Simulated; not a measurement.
# S4Co2Ag2, r2SCAN with spin-orbit coupling: a self-consistent calculation at fixed positions

Program: an electronic-structure code (development build), plane waves with its own PAW datasets. The cell is a known structure type with other elements put in, at an estimated volume. It was generated, and needn't be a real material.

## Input

Lengths are in Å, energies in eV and positions fractional. Keys for the starting density, mixing and convergence are left out.

```yaml
crystal:
  lattice:
    - [3.850309, 3.842159, 0.0]
    - [3.850309, -3.842159, 0.0]
    - [3.706825, 0.0, -4.673501]
  atoms:
    - { symbol: S, position: [0.998, 0.68, 0.773] }
    - { symbol: S, position: [0.68, 0.998, 0.273] }
    - { symbol: Co, position: [0.6173, 0.3747, 0.989], spin: 3, spin_axis: [0.62142, 0.0, -0.78348] }
    - { symbol: Co, position: [0.3747, 0.6173, 0.489], spin: -3, spin_axis: [0.62142, 0.0, -0.78348] }
    - { symbol: S, position: [0.511, 0.275, 0.713] }
    - { symbol: S, position: [0.275, 0.511, 0.213] }
    - { symbol: Ag, position: [0.0947, 0.9053, 0.0] }
    - { symbol: Ag, position: [0.9053, 0.0947, 0.5] }
kpoints:
  mp_grid: { grid: [4, 4, 4], shift: [0.0, 0.0, 0.0] }
magnetization:
  noncollinear: true
  spin_orbit: true
scf:
  occupations: { method: cold, width: 0.0299 }
hamiltonian:
  pseudopotentials: { kind: paw_fr }
  xc: r2scan
basis:
  ecutwfc: 500
```

## Result

- Free energy: -29076.2311 eV per cell, -3634.5289 eV per atom (its zero depends on the PAW datasets)
- Energy extrapolated to zero smearing: -29076.2309 eV per cell
- Valence electrons: 96
- k-points at the start of the run: 40
- Spin: spinor wavefunctions
- Total spin moment of the cell: about (0.0, 0.0, 0.0) μB

Electrons near each atom are the smooth valence density's integral over a sphere (radii in Å: S 1.32, Co 1.39, Ag 1.40). The spheres may overlap, only waves up to 11 Å⁻¹ are summed, and the values aren't ionic charges. The spin moments are the program's own, under a smooth weight round each atom that overlaps its neighbours', so an atom can show some of a neighbour's spin and they needn't add up to the total.

| Atom | Electrons | Spin moment (x, y, z), μB |
|---|---|---|
| S 1 | 5.72 | 0.01, 0.00, -0.01 |
| S 2 | 5.72 | -0.01, 0.00, 0.01 |
| Co 3 | 17.14 | 1.16, 0.00, -1.47 |
| Co 4 | 17.14 | -1.16, 0.00, 1.47 |
| S 5 | 5.63 | -0.02, 0.00, 0.03 |
| S 6 | 5.63 | 0.02, 0.00, -0.03 |
| Ag 7 | 18.33 | 0.00, 0.00, 0.00 |
| Ag 8 | 18.33 | 0.00, 0.00, 0.00 |

Long-wave Fourier components of the smooth valence density, as its integral over the cell times exp(-iG·r), in electrons:

| h k l | d, Å | Re | Im |
|---|---|---|---|
| 0 1 0 | 4.745 | 2.38 | -0.55 |
| 1 0 0 | 4.745 | 2.38 | -0.55 |
| 0 1 1 | 4.657 | 0.83 | -3.49 |
| 1 0 1 | 4.657 | -0.83 | 3.49 |
| 1 -1 0 | 3.842 | 9.78 | 0.00 |
| 1 1 0 | 3.017 | 49.2 | 11.1 |
| 1 -1 -1 | 2.968 | -11.3 | -47.5 |
| 1 -1 1 | 2.968 | 11.3 | -47.5 |
| 1 1 2 | 2.927 | 51.1 | -5.24 |
| 0 1 -1 | 2.729 | -1.88 | -1.14 |
| 1 0 -1 | 2.729 | 1.88 | 1.14 |
| 0 2 1 | 2.719 | -1.58 | 37.2 |
| 2 0 1 | 2.719 | 1.58 | -37.2 |
| 0 1 2 | 2.679 | 1.95 | -1.45 |

This state isn't known to be the ground state.
